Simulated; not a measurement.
# W2O4, LDA: a self-consistent calculation at fixed positions

Program: an electronic-structure code (development build), plane waves with its own PAW datasets. The cell is a known structure type with other elements put in, at an estimated volume. It was generated, and needn't be a real material.

## Input

Lengths are in Å, energies in eV and positions fractional. Keys for the starting density, mixing and convergence are left out.

```yaml
crystal:
  lattice:
    - [0.0, 3.83989056, 0.0]
    - [3.83989056, 0.0, 0.0]
    - [1.91994478, 1.91994478, -4.85235335]
  atoms:
    - { symbol: W, position: [0.0, 0.0, 0.0], spin: 1, spin_axis: [0.92037, 0.07496, -0.38379] }
    - { symbol: W, position: [0.75, 0.25, 0.5], spin: 1, spin_axis: [0.22313, 0.85853, -0.46168] }
    - { symbol: O, position: [0.2076, 0.2076, 0.5848] }
    - { symbol: O, position: [0.9576, 0.4576, 0.0848] }
    - { symbol: O, position: [0.5424, 0.0424, 0.9152] }
    - { symbol: O, position: [0.7924, 0.7924, 0.4152] }
kpoints:
  mp_grid: { grid: [5, 5, 4], shift: [0.5, 0.5, 0.5] }
magnetization:
  noncollinear: true
  spin_orbit: false
scf:
  occupations: { method: methfessel_paxton, width: 0.0328 }
hamiltonian:
  pseudopotentials: { kind: paw }
  xc: lda
basis:
  ecutwfc: 420
```

## Result

- Free energy: -22479.9374 eV per cell, -3746.6562 eV per atom (its zero depends on the PAW datasets)
- Energy extrapolated to zero smearing: -22479.9374 eV per cell
- Valence electrons: 52
- k-points at the start of the run: 30
- Spin: spinor wavefunctions
- Total spin moment of the cell: about (0.2, 0.2, -0.2) μB

Electrons near each atom are the smooth valence density's integral over a sphere (radii in Å: W 1.40, O 0.95). The spheres may overlap, only waves up to 11 Å⁻¹ are summed, and the values aren't ionic charges. The spin moments are the program's own, under a smooth weight round each atom that overlaps its neighbours', so an atom can show some of a neighbour's spin and they needn't add up to the total.

| Atom | Electrons | Spin moment (x, y, z), μB |
|---|---|---|
| W 1 | 13.30 | 0.08, 0.05, -0.05 |
| W 2 | 13.30 | 0.06, 0.07, -0.06 |
| O 3 | 5.84 | 0.02, 0.02, -0.02 |
| O 4 | 5.84 | 0.02, 0.02, -0.02 |
| O 5 | 5.84 | 0.02, 0.02, -0.02 |
| O 6 | 5.84 | 0.02, 0.02, -0.02 |

Long-wave Fourier components of the smooth valence density, as its integral over the cell times exp(-iG·r), in electrons:

| h k l | d, Å | Re | Im |
|---|---|---|---|
| 0 1 0 | 3.571 | 11.1 | -11.1 |
| 0 1 1 | 3.571 | 11.1 | 11.1 |
| 1 0 0 | 3.571 | 11.1 | 11.1 |
| 1 0 1 | 3.571 | 11.1 | -11.1 |
| 0 1 2 | 2.474 | 0.20 | -0.20 |
| 0 1 -1 | 2.474 | 0.20 | 0.20 |
| 1 0 2 | 2.474 | 0.20 | 0.20 |
| 1 0 -1 | 2.474 | 0.20 | -0.20 |
| 0 0 2 | 2.426 | 18.5 | 0.00 |
| 1 1 0 | 2.369 | -1.90 | 0.00 |
| 1 1 2 | 2.369 | -1.90 | 0.00 |
| 1 -1 1 | 2.369 | -1.90 | 0.00 |
| 1 -1 -1 | 2.369 | -1.90 | 0.00 |
| 0 2 1 | 1.920 | 18.6 | 0.00 |

This state isn't known to be the ground state.
